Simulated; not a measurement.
# As4P2Gd2, PBE: a self-consistent calculation at fixed positions

Program: an electronic-structure code (development build), plane waves with its own PAW datasets. The cell is a known structure type with other elements put in, then strained and with its atoms displaced. It was generated, and needn't be a real material.

## Input

Lengths are in Å, energies in eV and positions fractional. Keys for the starting density, mixing and convergence are left out.

```yaml
crystal:
  lattice:
    - [4.081905, -0.080745, -0.064536]
    - [-0.080745, 3.859201, -0.028266]
    - [-0.163753, -0.071722, 10.189318]
  atoms:
    - { symbol: As, position: [0.154984, 0.221846, 0.64757] }
    - { symbol: As, position: [0.764603, 0.811726, 0.332663] }
    - { symbol: P, position: [0.710854, 0.199152, 0.503487] }
    - { symbol: P, position: [0.263046, 0.76332, 0.511863] }
    - { symbol: Gd, position: [0.208776, 0.206635, 0.250407] }
    - { symbol: Gd, position: [0.795722, 0.688807, 0.752146] }
    - { symbol: As, position: [0.726982, 0.226786, 0.977576] }
    - { symbol: As, position: [0.297194, 0.738197, 0.995029] }
kpoints:
  mp_grid: { grid: [5, 5, 2], shift: [0.5, 0.5, 0.5] }
magnetization:
  spin_polarized: false
scf:
  occupations: { method: fermi_dirac }
  lower_state_search: "off"
hamiltonian:
  pseudopotentials: { kind: paw }
  xc: pbe
basis:
  ecutwfc: 420
```

## Result

- Free energy: -39587.8285 eV per cell, -4948.4786 eV per atom (its zero depends on the PAW datasets)
- Energy extrapolated to zero smearing: -39587.0440 eV per cell
- Valence electrons: 106
- k-points at the start of the run: 25
- Spin: not polarised

Electrons near each atom are the smooth valence density's integral over a sphere (radii in Å: As 1.40, P 1.39, Gd 1.40). The spheres may overlap, only waves up to 11 Å⁻¹ are summed, and the values aren't ionic charges.

| Atom | Electrons |
|---|---|
| As 1 | 14.52 |
| As 2 | 14.37 |
| P 3 | 4.75 |
| P 4 | 4.64 |
| Gd 5 | 15.97 |
| Gd 6 | 16.02 |
| As 7 | 13.98 |
| As 8 | 13.95 |

Long-wave Fourier components of the smooth valence density, as its integral over the cell times exp(-iG·r), in electrons:

| h k l | d, Å | Re | Im |
|---|---|---|---|
| 0 0 1 | 10.185 | 3.95 | 1.92 |
| 0 0 2 | 5.092 | -7.10 | 2.93 |
| 1 0 0 | 4.078 | 8.77 | 2.33 |
| 0 1 0 | 3.857 | 7.02 | -0.85 |
| 1 0 -1 | 3.829 | -0.77 | -3.73 |
| 1 0 1 | 3.744 | -16.0 | 4.76 |
| 0 1 -1 | 3.625 | 0.39 | 11.5 |
| 0 1 1 | 3.588 | -7.41 | -8.01 |
| 0 0 3 | 3.395 | 36.9 | 10.1 |
| 1 0 -2 | 3.234 | 6.55 | 2.42 |
| 1 0 2 | 3.134 | -32.9 | -8.09 |
| 0 1 -2 | 3.097 | 15.6 | -2.92 |
| 0 1 2 | 3.052 | -15.6 | 0.80 |
| 1 -1 0 | 2.861 | 14.2 | 4.04 |

This state isn't known to be the ground state.
